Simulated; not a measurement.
# HOMn4, PBE +U: a self-consistent calculation at fixed positions

Program: an electronic-structure code (development build), plane waves with its own PAW datasets. The cell is a known structure type with other elements put in, then strained and with its atoms displaced. It was generated, and needn't be a real material.

## Input

Lengths are in Å, energies in eV and positions fractional. Keys for the starting density, mixing and convergence are left out.

```yaml
crystal:
  lattice:
    - [0.027708, -0.018535, 3.306483]
    - [3.624693, -3.466318, 1.702321]
    - [3.487172, 3.356505, -1.643506]
  symmetry: { detect: false, time_reversal: true }
  atoms:
    - { symbol: H, position: [0.010359, 0.980877, 0.014394] }
    - { symbol: O, position: [0.55534, 0.98497, 0.00898] }
    - { symbol: Mn, position: [0.311458, 0.82604, 0.310858], spin: 4.5 }
    - { symbol: Mn, position: [0.158503, 0.641428, 0.815723], spin: 4.5 }
    - { symbol: Mn, position: [0.77633, 0.190182, 0.721635], spin: 4.5 }
    - { symbol: Mn, position: [0.066009, 0.322107, 0.184145], spin: 4.5 }
kpoints:
  mp_grid: { grid: [6, 4, 4], shift: [0.5, 0.5, 0.5] }
magnetization:
  spin_polarized: true
  magnetic_field: -287.63
scf:
  occupations: { method: fermi_dirac }
  lower_state_search: standard
hamiltonian:
  pseudopotentials: { kind: paw }
  xc: pbe
  hubbard: { projectors: atomic, sites: [{ species: Mn, l: d, u_eff: 2.81 }] }
basis:
  ecutwfc: 420
```

## Result

- Free energy: -16168.0635 eV per cell, -2694.6772 eV per atom (its zero depends on the PAW datasets)
- Energy extrapolated to zero smearing: -16168.0295 eV per cell
- Valence electrons: 67
- k-points at the start of the run: 48
- Spin: collinear
- Total spin moment of the cell: about -0.3 μB

Electrons near each atom are the smooth valence density's integral over a sphere (radii in Å: H 0.66, O 0.95, Mn 1.40). The spheres may overlap, only waves up to 11 Å⁻¹ are summed, and the values aren't ionic charges. The spin moments are the program's own, from other spheres that don't overlap.

| Atom | Electrons | Spin moment, μB |
|---|---|---|
| H 1 | 0.77 | -0.03 |
| O 2 | 5.56 | -0.01 |
| Mn 3 | 14.23 | 3.04 |
| Mn 4 | 14.05 | -3.67 |
| Mn 5 | 14.20 | 3.24 |
| Mn 6 | 14.15 | -3.61 |

Long-wave Fourier components of the smooth valence density, as its integral over the cell times exp(-iG·r), in electrons:

| h k l | d, Å | Re | Im |
|---|---|---|---|
| 0 1 0 | 4.993 | 3.04 | -1.52 |
| 0 0 1 | 4.839 | 9.34 | 0.34 |
| 0 1 1 | 3.554 | 0.28 | -5.02 |
| 0 1 -1 | 3.401 | -4.38 | 1.15 |
| 1 1 0 | 3.017 | 8.54 | -1.46 |
| 1 1 -1 | 2.986 | 14.6 | -9.05 |
| 1 0 -1 | 2.979 | 18.4 | -3.84 |
| 1 0 0 | 2.961 | 9.26 | -10.7 |
| 0 2 0 | 2.497 | -15.0 | 0.36 |
| 0 0 2 | 2.420 | -22.4 | 2.52 |
| 1 2 0 | 2.319 | -0.17 | 0.67 |
| 1 2 -1 | 2.283 | -30.0 | 11.4 |
| 1 1 1 | 2.276 | -27.9 | 15.4 |
| 1 -1 -1 | 2.274 | -3.82 | 11.3 |

This state isn't known to be the ground state.
